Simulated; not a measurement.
# Bi10Ir2Sm2, PBE: a self-consistent calculation at fixed positions

Program: an electronic-structure code (development build), plane waves with its own PAW datasets. The cell is a crystal's, with a point defect. It was generated, and needn't be a real material.

## Input

Lengths are in Å, energies in eV and positions fractional. Keys for the starting density, mixing and convergence are left out.

```yaml
crystal:
  lattice:
    - [5.114323, -0.102667, -8.064522]
    - [-0.103023, 4.910581, -0.000223]
    - [5.18028, -0.10338, 8.105685]
  atoms:
    - { symbol: Bi, position: [0.240133, 0.496594, 0.249067] }
    - { symbol: Bi, position: [0.750199, 0.472532, 0.745009] }
    - { symbol: Ir, position: [0.241148, 0.996049, 0.745604], spin: 1.0 }
    - { symbol: Ir, position: [0.745375, 0.997462, 0.252879], spin: 1.0 }
    - { symbol: Bi, position: [0.105179, 0.995281, 0.397523] }
    - { symbol: Bi, position: [0.606585, 0.987575, 0.902237] }
    - { symbol: Bi, position: [0.359362, 0.496023, 0.648997] }
    - { symbol: Bi, position: [0.85104, 0.50297, 0.148345] }
    - { symbol: Sm, position: [0.408084, 0.983584, 0.101436], spin: 5.0 }
    - { symbol: Bi, position: [0.905907, 0.997908, 0.604354] }
    - { symbol: Bi, position: [0.147699, 0.525419, 0.841146] }
    - { symbol: Bi, position: [0.66804, 0.492065, 0.355357] }
    - { symbol: Sm, position: [0.001775, 0.99135, 0.996915], spin: 5.0 }
    - { symbol: Bi, position: [0.488024, 0.004736, 0.498111] }
kpoints:
  mp_grid: { grid: [2, 4, 2], shift: [0.0, 0.5, 0.0] }
magnetization:
  spin_polarized: true
scf:
  occupations: { method: fermi_dirac }
hamiltonian:
  pseudopotentials: { kind: paw }
  xc: pbe
basis:
  ecutwfc: 420
```

## Result

- Free energy: -164326.2751 eV per cell, -11737.5911 eV per atom (its zero depends on the PAW datasets)
- Energy extrapolated to zero smearing: -164325.9139 eV per cell
- Valence electrons: 216
- k-points at the start of the run: 8
- Spin: collinear

Electrons near each atom are the smooth valence density's integral over a sphere (radii in Å: Bi 1.40, Ir 1.40, Sm 1.40). The spheres may overlap, only waves up to 11 Å⁻¹ are summed, and the values aren't ionic charges. The spin moments are the program's own, from other spheres that don't overlap.

| Atom | Electrons | Spin moment, μB |
|---|---|---|
| Bi 1 | 12.83 | 0.00 |
| Bi 2 | 12.77 | 0.01 |
| Ir 3 | 15.82 | -0.01 |
| Ir 4 | 15.84 | -0.04 |
| Bi 5 | 12.76 | 0.02 |
| Bi 6 | 12.80 | 0.00 |
| Bi 7 | 12.77 | 0.00 |
| Bi 8 | 12.82 | 0.00 |
| Sm 9 | 13.77 | 5.59 |
| Bi 10 | 12.79 | 0.01 |
| Bi 11 | 12.88 | 0.00 |
| Bi 12 | 12.83 | 0.00 |
| Sm 13 | 13.76 | 5.81 |
| Bi 14 | 12.79 | 0.03 |

Long-wave Fourier components of the smooth valence density, as its integral over the cell times exp(-iG·r), in electrons:

| h k l | d, Å | Re | Im |
|---|---|---|---|
| 0 0 1 | 8.712 | -0.05 | 0.19 |
| 1 0 0 | 8.648 | 2.28 | 0.00 |
| 1 0 -1 | 8.085 | -10.5 | 0.09 |
| 1 0 1 | 5.144 | 28.0 | 2.21 |
| 0 1 0 | 4.907 | 29.5 | 2.52 |
| 1 0 -2 | 4.790 | -0.84 | -1.75 |
| 2 0 -1 | 4.759 | 2.87 | -4.07 |
| 0 0 2 | 4.356 | -26.0 | -1.58 |
| 0 1 -1 | 4.340 | 1.84 | 4.56 |
| 1 -1 0 | 4.333 | -4.33 | -3.37 |
| 2 0 0 | 4.324 | -25.3 | -1.39 |
| 0 1 1 | 4.214 | 2.45 | 2.97 |
| 1 1 0 | 4.206 | 2.45 | -0.91 |
| 1 -1 -1 | 4.196 | -25.8 | 1.34 |

This state isn't known to be the ground state. An open f shell has many self-consistent states, and a run often ends in a higher one.
